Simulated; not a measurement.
# Ga3Sr, r2SCAN: a self-consistent calculation at fixed positions

Program: an electronic-structure code (development build), plane waves with its own PAW datasets. The cell is a known structure type with other elements put in, then strained and with its atoms displaced. It was generated, and needn't be a real material.

## Input

Lengths are in Å, energies in eV and positions fractional. Keys for the starting density, mixing and convergence are left out.

```yaml
crystal:
  lattice:
    - [4.418006, 0.01985, -0.066224]
    - [0.01985, 4.449422, -0.015279]
    - [-0.066224, -0.015279, 4.392224]
  atoms:
    - { symbol: Ga, position: [0.014829, 0.50206, 0.470504] }
    - { symbol: Ga, position: [0.517377, 0.978461, 0.51598] }
    - { symbol: Ga, position: [0.517296, 0.531226, 0.999836] }
    - { symbol: Sr, position: [0.016269, 0.0058, 0.971628] }
kpoints:
  mp_grid: { grid: [4, 4, 4], shift: [0.0, 0.0, 0.5] }
magnetization:
  spin_polarized: false
scf:
  occupations: { method: fermi_dirac }
  lower_state_search: "off"
hamiltonian:
  pseudopotentials: { kind: paw }
  xc: r2scan
basis:
  ecutwfc: 500
```

## Result

- Free energy: -14926.5356 eV per cell, -3731.6339 eV per atom (its zero depends on the PAW datasets)
- Energy extrapolated to zero smearing: -14926.5040 eV per cell
- Valence electrons: 49
- k-points at the start of the run: 32
- Spin: not polarised

Electrons near each atom are the smooth valence density's integral over a sphere (radii in Å: Ga 1.40, Sr 1.40). The spheres may overlap, only waves up to 11 Å⁻¹ are summed, and the values aren't ionic charges.

| Atom | Electrons |
|---|---|
| Ga 1 | 11.87 |
| Ga 2 | 11.87 |
| Ga 3 | 11.87 |
| Sr 4 | 8.28 |

Long-wave Fourier components of the smooth valence density, as its integral over the cell times exp(-iG·r), in electrons:

| h k l | d, Å | Re | Im |
|---|---|---|---|
| 0 1 0 | 4.449 | -3.96 | 3.45 |
| 1 0 0 | 4.416 | -4.03 | 0.66 |
| 0 0 1 | 4.391 | -3.97 | 0.30 |
| 1 0 -1 | 3.162 | -4.23 | 2.17 |
| 1 1 0 | 3.148 | -4.84 | -2.73 |
| 0 1 -1 | 3.136 | -4.32 | -3.21 |
| 1 -1 0 | 3.121 | -4.17 | 3.48 |
| 0 1 1 | 3.115 | -4.48 | 3.77 |
| 1 0 1 | 3.068 | -4.61 | -1.43 |
| 1 1 -1 | 2.591 | 27.7 | -5.00 |
| 1 -1 -1 | 2.564 | 27.9 | -3.51 |
| 1 1 1 | 2.527 | 27.7 | -2.29 |
| 1 -1 1 | 2.524 | 27.5 | -0.78 |
| 0 2 0 | 2.225 | 24.5 | -1.25 |

This state isn't known to be the ground state.
